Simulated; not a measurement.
# Eu2Si4, r2SCAN: a self-consistent calculation at fixed positions

Program: an electronic-structure code (development build), plane waves with its own PAW datasets. The cell is strained, with displaced atoms. It was generated, and needn't be a real material.

## Input

Lengths are in Å, energies in eV and positions fractional. Keys for the starting density, mixing and convergence are left out.

```yaml
crystal:
  lattice:
    - [0.028005, 4.551631, -0.082673]
    - [4.326988, 0.028005, -0.004877]
    - [2.18523, 2.420915, -7.058218]
  atoms:
    - { symbol: Eu, position: [0.992693, 0.034227, 0.985298] }
    - { symbol: Eu, position: [0.784476, 0.256143, 0.523751] }
    - { symbol: Si, position: [0.431, 0.400877, 0.159507] }
    - { symbol: Si, position: [0.168678, 0.681467, 0.680208] }
    - { symbol: Si, position: [0.340361, 0.820372, 0.307334] }
    - { symbol: Si, position: [0.575148, 0.500528, 0.893758] }
kpoints:
  mp_grid: { grid: [4, 4, 3], shift: [0.5, 0.0, 0.5] }
magnetization:
  spin_polarized: false
scf:
  occupations: { method: fermi_dirac }
  lower_state_search: standard
hamiltonian:
  pseudopotentials: { kind: paw }
  xc: r2scan
basis:
  ecutwfc: 500
```

## Result

- Free energy: -20102.6944 eV per cell, -3350.4491 eV per atom (its zero depends on the PAW datasets)
- Energy extrapolated to zero smearing: -20102.5728 eV per cell
- Valence electrons: 50
- k-points at the start of the run: 24
- Spin: not polarised

Electrons near each atom are the smooth valence density's integral over a sphere (radii in Å: Eu 1.40, Si 1.40). The spheres may overlap, only waves up to 11 Å⁻¹ are summed, and the values aren't ionic charges.

| Atom | Electrons |
|---|---|
| Eu 1 | 14.76 |
| Eu 2 | 14.65 |
| Si 3 | 3.90 |
| Si 4 | 3.18 |
| Si 5 | 3.33 |
| Si 6 | 3.78 |

Long-wave Fourier components of the smooth valence density, as the integral over the cell of the density times exp(-iG·r), in electrons:

| h k l | d, Å | Re | Im |
|---|---|---|---|
| 0 0 1 | 7.011 | 1.91 | 2.83 |
| 1 0 1 | 4.375 | 3.75 | -5.49 |
| 1 0 0 | 4.281 | 11.0 | 8.97 |
| 0 1 1 | 4.137 | 10.9 | 6.78 |
| 0 1 0 | 4.132 | 7.64 | -12.2 |
| 0 0 2 | 3.505 | 18.6 | -1.26 |
| 1 0 2 | 3.322 | 14.2 | 12.5 |
| 1 0 -1 | 3.201 | 8.51 | -11.0 |
| 0 1 2 | 3.178 | 6.10 | -10.7 |
| 0 1 -1 | 3.172 | 7.36 | 6.47 |
| 1 1 1 | 3.155 | 0.97 | 3.53 |
| 1 -1 0 | 3.116 | -0.21 | 3.60 |
| 1 1 2 | 2.906 | 18.9 | -4.82 |
| 1 -1 1 | 2.873 | 19.6 | -0.48 |

This state isn't known to be the ground state. Spin polarisation was switched off, and a magnetic state may lie much lower.
